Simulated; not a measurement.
# Bi2Ag2K4, a composed functional: a self-consistent calculation at fixed positions

Program: an electronic-structure code (development build), plane waves with its own PAW datasets. The cell is a crystal's, with a point defect. It was generated, and needn't be a real material.

## Input

Lengths are in Å, energies in eV and positions fractional. Keys for the starting density, mixing and convergence are left out.

```yaml
crystal:
  lattice:
    - [5.351025, 4.184361, -0.015558]
    - [5.362919, -4.199348, 0.076675]
    - [-0.036636, 0.06967, -6.474906]
  atoms:
    - { symbol: Bi, position: [0.247666, 0.771119, 0.774461] }
    - { symbol: Ag, position: [0.755123, 0.261047, 0.243343] }
    - { symbol: Bi, position: [0.499069, 0.501127, 0.021339] }
    - { symbol: Ag, position: [0.488582, 0.498925, 0.511877] }
    - { symbol: K, position: [0.676035, 0.964239, 0.743819] }
    - { symbol: K, position: [0.330161, 0.015247, 0.209758] }
    - { symbol: K, position: [0.964827, 0.694806, 0.263378] }
    - { symbol: K, position: [0.004169, 0.32731, 0.761753] }
kpoints:
  mp_grid: { grid: [2, 2, 2], shift: [0, 0, 0] }
magnetization:
  spin_polarized: false
scf:
  occupations: { method: methfessel_paxton, width: 0.0429 }
hamiltonian:
  pseudopotentials: { kind: paw }
  xc: { exchange: pbe, correlation: pbe, exx: { coeff: 0.229 } }
basis:
  ecutwfc: 420
```

## Result

The hybrid ran on the mesh above. Its free energy and density were then corrected to a 3×3×3 mesh, by adding the change that a PBE run showed between the two meshes.

- Free energy: -46136.1470 eV per cell, -5767.0184 eV per atom (its zero depends on the PAW datasets)
- Valence electrons: 104
- k-points at the start of the run: 8
- Spin: not polarised

Electrons near each atom are the smooth valence density's integral over a sphere (radii in Å: Bi 1.40, Ag 1.40, K 1.40). The spheres may overlap, only waves up to 11 Å⁻¹ are summed, and the values aren't ionic charges.

| Atom | Electrons |
|---|---|
| Bi 1 | 13.03 |
| Ag 2 | 18.13 |
| Bi 3 | 12.99 |
| Ag 4 | 18.03 |
| K 5 | 7.83 |
| K 6 | 7.84 |
| K 7 | 7.82 |
| K 8 | 7.82 |

Long-wave Fourier components of the smooth valence density, as the integral over the cell of the density times exp(-iG·r), in electrons:

| h k l | d, Å | Re | Im |
|---|---|---|---|
| 0 1 0 | 6.610 | -20.9 | -3.09 |
| 1 0 0 | 6.593 | -21.5 | 4.65 |
| 0 0 1 | 6.473 | -0.18 | -4.70 |
| 1 1 0 | 5.357 | 41.4 | -2.43 |
| 0 1 -1 | 4.682 | 23.2 | -2.15 |
| 1 0 1 | 4.643 | 21.1 | -1.49 |
| 1 0 -1 | 4.596 | -13.1 | -2.11 |
| 0 1 1 | 4.570 | -10.5 | 2.20 |
| 1 -1 0 | 4.191 | -7.76 | -1.36 |
| 1 1 -1 | 4.150 | -3.73 | 1.58 |
| 1 1 1 | 4.104 | -2.84 | -9.18 |
| 1 -1 1 | 3.554 | -27.8 | 1.74 |
| 1 -1 -1 | 3.484 | 13.0 | -5.50 |
| 0 2 0 | 3.305 | 3.36 | 6.51 |

This state isn't known to be the ground state.
